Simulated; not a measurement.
# GaHSnMgBi4Te4, r2SCAN: a self-consistent calculation at fixed positions

Program: an electronic-structure code (development build), plane waves with its own PAW datasets. The cell is a stack of two films. It was generated, and needn't be a real material.

## Input

Lengths are in Å, energies in eV and positions fractional. Keys for the starting density, mixing and convergence are left out.

```yaml
crystal:
  lattice:
    - [7.607095, 0.173481, -0.044423]
    - [0.106762, 4.702173, 0.126602]
    - [-0.061507, 0.28483, 10.478018]
  atoms:
    - { symbol: Ga, position: [0.49329, 0.410752, 0.095912] }
    - { symbol: H, position: [0.49787, 0.732478, 0.098206] }
    - { symbol: Sn, position: [0.837006, 0.252099, 0.10288] }
    - { symbol: Mg, position: [0.152737, 0.820355, 0.098103] }
    - { symbol: Bi, position: [0.099048, 0.531297, 0.50263] }
    - { symbol: Bi, position: [0.261254, 0.019735, 0.855464] }
    - { symbol: Te, position: [0.287393, 0.028719, 0.323267] }
    - { symbol: Te, position: [0.459996, 0.549565, 0.67374] }
    - { symbol: Te, position: [0.78004, 0.522855, 0.330299] }
    - { symbol: Te, position: [0.947599, 0.034467, 0.683139] }
    - { symbol: Bi, position: [0.589247, 0.043344, 0.492839] }
    - { symbol: Bi, position: [0.767968, 0.543429, 0.852443] }
kpoints:
  mp_grid: { grid: [3, 4, 2], shift: [0.0, 0.5, 0.5] }
magnetization:
  spin_polarized: false
scf:
  occupations: { method: fermi_dirac }
  lower_state_search: "off"
hamiltonian:
  pseudopotentials: { kind: paw }
  xc: r2scan
basis:
  ecutwfc: 500
```

## Result

- Free energy: -89392.6941 eV per cell, -7449.3912 eV per atom (its zero depends on the PAW datasets)
- Energy extrapolated to zero smearing: -89392.5751 eV per cell
- Valence electrons: 162
- k-points at the start of the run: 12
- Spin: not polarised

Electrons near each atom are the smooth valence density's integral over a sphere (radii in Å: Ga 1.40, H 0.66, Sn 1.40, Mg 1.40, Bi 1.40, Te 1.40). The spheres may overlap, only waves up to 11 Å⁻¹ are summed, and the values aren't ionic charges.

| Atom | Electrons |
|---|---|
| Ga 1 | 12.01 |
| H 2 | 0.69 |
| Sn 3 | 12.24 |
| Mg 4 | 8.78 |
| Bi 5 | 12.68 |
| Bi 6 | 12.77 |
| Te 7 | 14.09 |
| Te 8 | 14.04 |
| Te 9 | 14.09 |
| Te 10 | 14.04 |
| Bi 11 | 12.72 |
| Bi 12 | 12.77 |

Long-wave Fourier components of the smooth valence density, as its integral over the cell times exp(-iG·r), in electrons:

| h k l | d, Å | Re | Im |
|---|---|---|---|
| 0 0 1 | 10.466 | -8.74 | 1.23 |
| 1 0 0 | 7.601 | -2.10 | 3.19 |
| 1 0 -1 | 6.190 | -0.38 | -0.76 |
| 1 0 1 | 6.111 | 1.31 | 3.66 |
| 0 0 2 | 5.233 | -3.58 | -5.83 |
| 0 1 0 | 4.693 | -5.42 | -6.86 |
| 0 1 1 | 4.372 | -10.8 | -2.21 |
| 1 0 -2 | 4.338 | -3.04 | -2.26 |
| 1 0 2 | 4.283 | -0.71 | 0.35 |
| 0 1 -1 | 4.198 | 4.30 | -8.10 |
| 1 1 0 | 4.078 | 20.0 | -24.7 |
| 1 -1 0 | 3.914 | -1.49 | -29.7 |
| 1 1 1 | 3.852 | 20.1 | -6.30 |
| 2 0 0 | 3.800 | -9.84 | 9.30 |

This state isn't known to be the ground state.
